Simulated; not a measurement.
# KAg2PSe4, r2SCAN: a self-consistent calculation at fixed positions

Program: an electronic-structure code (development build), plane waves with its own PAW datasets. The cell is a known structure type with other elements put in, then strained and with its atoms displaced. It was generated, and needn't be a real material.

## Input

Lengths are in Å, energies in eV and positions fractional. Keys for the starting density, mixing and convergence are left out.

```yaml
crystal:
  lattice:
    - [-3.261684, 3.336397, 4.092188]
    - [3.336793, -3.323443, 4.142761]
    - [3.310822, 3.372581, -4.081648]
  atoms:
    - { symbol: K, position: [0.501327, 0.491408, 0.995067] }
    - { symbol: Ag, position: [0.742434, 0.247562, 0.497083] }
    - { symbol: Ag, position: [0.245022, 0.747348, 0.493225] }
    - { symbol: P, position: [0.001609, 0.00766, 0.00269] }
    - { symbol: Se, position: [0.320402, 0.32692, 0.370044] }
    - { symbol: Se, position: [0.673337, 0.035321, 0.001087] }
    - { symbol: Se, position: [0.958949, 0.959173, 0.643751] }
    - { symbol: Se, position: [0.044632, 0.686776, 0.005358] }
kpoints:
  mp_grid: { grid: [4, 4, 4], shift: [0.0, 0.5, 0.0] }
magnetization:
  spin_polarized: false
scf:
  occupations: { method: gaussian, width: 0.0262 }
  lower_state_search: "off"
hamiltonian:
  pseudopotentials: { kind: paw }
  xc: r2scan
basis:
  ecutwfc: 500
```

## Result

- Free energy: -39424.6422 eV per cell, -4928.0803 eV per atom (its zero depends on the PAW datasets)
- Energy extrapolated to zero smearing: -39424.6422 eV per cell
- Valence electrons: 116
- k-points at the start of the run: 32
- Spin: not polarised

Electrons near each atom are the smooth valence density's integral over a sphere (radii in Å: K 1.40, Ag 1.40, P 1.39, Se 1.40). The spheres may overlap, only waves up to 11 Å⁻¹ are summed, and the values aren't ionic charges.

| Atom | Electrons |
|---|---|
| K 1 | 7.85 |
| Ag 2 | 18.10 |
| Ag 3 | 18.13 |
| P 4 | 5.98 |
| Se 5 | 15.38 |
| Se 6 | 15.38 |
| Se 7 | 15.44 |
| Se 8 | 15.37 |

Long-wave Fourier components of the smooth valence density, as its integral over the cell times exp(-iG·r), in electrons:

| h k l | d, Å | Re | Im |
|---|---|---|---|
| 0 1 0 | 5.218 | 11.5 | 0.43 |
| 1 0 0 | 5.208 | 10.4 | -0.53 |
| 0 1 -1 | 5.193 | 11.5 | 0.39 |
| 1 0 -1 | 5.126 | 11.6 | 0.70 |
| 0 0 1 | 4.756 | -12.5 | -0.59 |
| 1 -1 0 | 4.687 | -12.1 | -0.70 |
| 1 1 -1 | 4.117 | -30.5 | -1.00 |
| 1 -1 1 | 3.354 | 4.81 | 1.79 |
| 1 -1 -1 | 3.323 | 4.58 | -2.09 |
| 1 1 0 | 3.136 | 31.9 | 38.1 |
| 0 2 -1 | 3.110 | 31.3 | -34.6 |
| 1 1 -2 | 3.090 | 29.4 | 35.6 |
| 2 0 -1 | 3.077 | 32.8 | -35.7 |
| 1 0 1 | 2.839 | -10.5 | 22.2 |

This state isn't known to be the ground state.
